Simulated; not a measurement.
# F6NdAgCs2, a composed functional: a self-consistent calculation at fixed positions

Program: an electronic-structure code (development build), plane waves with its own PAW datasets. The cell is a known structure type with other elements put in, then strained and with its atoms displaced. It was generated, and needn't be a real material.

## Input

Lengths are in Å, energies in eV and positions fractional. Keys for the starting density, mixing and convergence are left out.

```yaml
crystal:
  lattice:
    - [0.038061, 4.608931, 4.663576]
    - [4.61838, 0.02406, 4.677577]
    - [4.520278, 4.52483, 0.122162]
  atoms:
    - { symbol: F, position: [0.773581, 0.230452, 0.229812] }
    - { symbol: F, position: [0.240656, 0.760507, 0.231492] }
    - { symbol: F, position: [0.216332, 0.793041, 0.772313] }
    - { symbol: F, position: [0.740793, 0.247092, 0.787373] }
    - { symbol: F, position: [0.248409, 0.227625, 0.758657] }
    - { symbol: F, position: [0.768277, 0.766927, 0.244991] }
    - { symbol: Nd, position: [0.520657, 0.483682, 0.477134] }
    - { symbol: Ag, position: [0.002475, 0.999272, 0.998386] }
    - { symbol: Cs, position: [0.243846, 0.253413, 0.240733] }
    - { symbol: Cs, position: [0.770527, 0.736301, 0.750635] }
kpoints:
  mp_grid: { grid: [4, 4, 4], shift: [0.0, 0.0, 0.5] }
magnetization:
  spin_polarized: false
scf:
  occupations: { method: fermi_dirac }
  lower_state_search: standard
hamiltonian:
  pseudopotentials: { kind: paw }
  xc: { exchange: r2scan, correlation: pbe }
basis:
  ecutwfc: 500
```

## Result

- Free energy: -31185.2770 eV per cell, -3118.5277 eV per atom (its zero depends on the PAW datasets)
- Energy extrapolated to zero smearing: -31185.1473 eV per cell
- Valence electrons: 93
- k-points at the start of the run: 32
- Spin: not polarised

Electrons near each atom are the smooth valence density's integral over a sphere (radii in Å: F 0.96, Nd 1.40, Ag 1.40, Cs 1.40). The spheres may overlap, only waves up to 11 Å⁻¹ are summed, and the values aren't ionic charges.

| Atom | Electrons |
|---|---|
| F 1 | 6.77 |
| F 2 | 6.75 |
| F 3 | 6.77 |
| F 4 | 6.74 |
| F 5 | 6.74 |
| F 6 | 6.74 |
| Nd 7 | 11.44 |
| Ag 8 | 18.41 |
| Cs 9 | 6.70 |
| Cs 10 | 6.70 |

Long-wave Fourier components of the smooth valence density, as its integral over the cell times exp(-iG·r), in electrons:

| h k l | d, Å | Re | Im |
|---|---|---|---|
| 1 1 1 | 5.348 | 11.0 | -1.40 |
| 0 1 0 | 5.312 | 10.2 | -1.14 |
| 1 0 0 | 5.290 | 10.3 | 1.03 |
| 0 0 1 | 5.162 | 11.2 | -1.39 |
| 1 1 0 | 4.607 | 27.6 | 0.05 |
| 1 0 1 | 4.554 | 27.6 | -0.25 |
| 0 1 1 | 4.548 | 27.7 | 1.91 |
| 1 2 1 | 3.286 | 17.1 | 3.08 |
| 2 1 1 | 3.278 | 16.4 | 0.01 |
| 1 -1 0 | 3.240 | 16.5 | -5.35 |
| 0 1 -1 | 3.201 | 16.0 | -1.84 |
| 1 1 2 | 3.196 | 16.3 | 3.10 |
| 1 0 -1 | 3.189 | 15.6 | -1.36 |
| 2 2 1 | 2.810 | 5.80 | -0.56 |

This state isn't known to be the ground state.
